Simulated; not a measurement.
# NaScSe2, r2SCAN: a self-consistent calculation at fixed positions

Program: an electronic-structure code (development build), plane waves with its own PAW datasets. The cell matches entry 7062019 of the Crystallography Open Database, at 1.012 times its volume per atom.

## Input

Lengths are in Å, energies in eV and positions fractional. Keys for the starting density, mixing and convergence are left out.

```yaml
crystal:
  lattice:
    - [1.967262, 3.407398, 0.0]
    - [-1.967262, 3.407398, 0.0]
    - [0.0, -2.271595, 6.929837]
  atoms:
    - { symbol: Na, position: [0.0, 0.0, 0.0] }
    - { symbol: Sc, position: [0.5, 0.5, 0.5] }
    - { symbol: Se, position: [0.23958, 0.23958, 0.71874] }
    - { symbol: Se, position: [0.76042, 0.76042, 0.28126] }
kpoints:
  mp_grid: { grid: [5, 5, 3], shift: [0.5, 0.5, 0.5] }
magnetization:
  spin_polarized: false
scf:
  occupations: { method: fermi_dirac }
  lower_state_search: "off"
hamiltonian:
  pseudopotentials: { kind: paw }
  xc: r2scan
basis:
  ecutwfc: 500
```

## Result

- Free energy: -14592.8519 eV per cell, -3648.2130 eV per atom (its zero depends on the PAW datasets)
- Energy extrapolated to zero smearing: -14592.8519 eV per cell
- Valence electrons: 52
- k-points at the start of the run: 24
- Spin: not polarised

Electrons near each atom are the smooth valence density's integral over a sphere (radii in Å: Na 1.40, Sc 1.40, Se 1.40). The spheres may overlap, only waves up to 11 Å⁻¹ are summed, and the values aren't ionic charges.

| Atom | Electrons |
|---|---|
| Na 1 | 8.23 |
| Sc 2 | 9.44 |
| Se 3 | 15.15 |
| Se 4 | 15.15 |

Long-wave Fourier components of the smooth valence density, as its integral over the cell times exp(-iG·r), in electrons:

| h k l | d, Å | Re | Im |
|---|---|---|---|
| 0 0 1 | 6.930 | -7.07 | 0.00 |
| 0 0 2 | 3.465 | -8.12 | 0.00 |
| 1 0 0 | 3.362 | 1.68 | 0.00 |
| 0 1 0 | 3.362 | 1.68 | 0.00 |
| 1 1 -1 | 3.362 | 1.68 | 0.00 |
| 1 0 -1 | 3.238 | -9.34 | 0.00 |
| 0 1 -1 | 3.238 | -9.34 | 0.00 |
| 1 1 0 | 3.238 | -9.33 | 0.00 |
| 0 1 1 | 2.850 | 32.9 | 0.00 |
| 1 0 1 | 2.850 | 32.9 | 0.00 |
| 1 1 -2 | 2.850 | 32.9 | 0.00 |
| 1 0 -2 | 2.635 | 7.17 | 0.00 |
| 0 1 -2 | 2.635 | 7.17 | 0.00 |
| 1 1 1 | 2.635 | 7.16 | 0.00 |

This state isn't known to be the ground state.
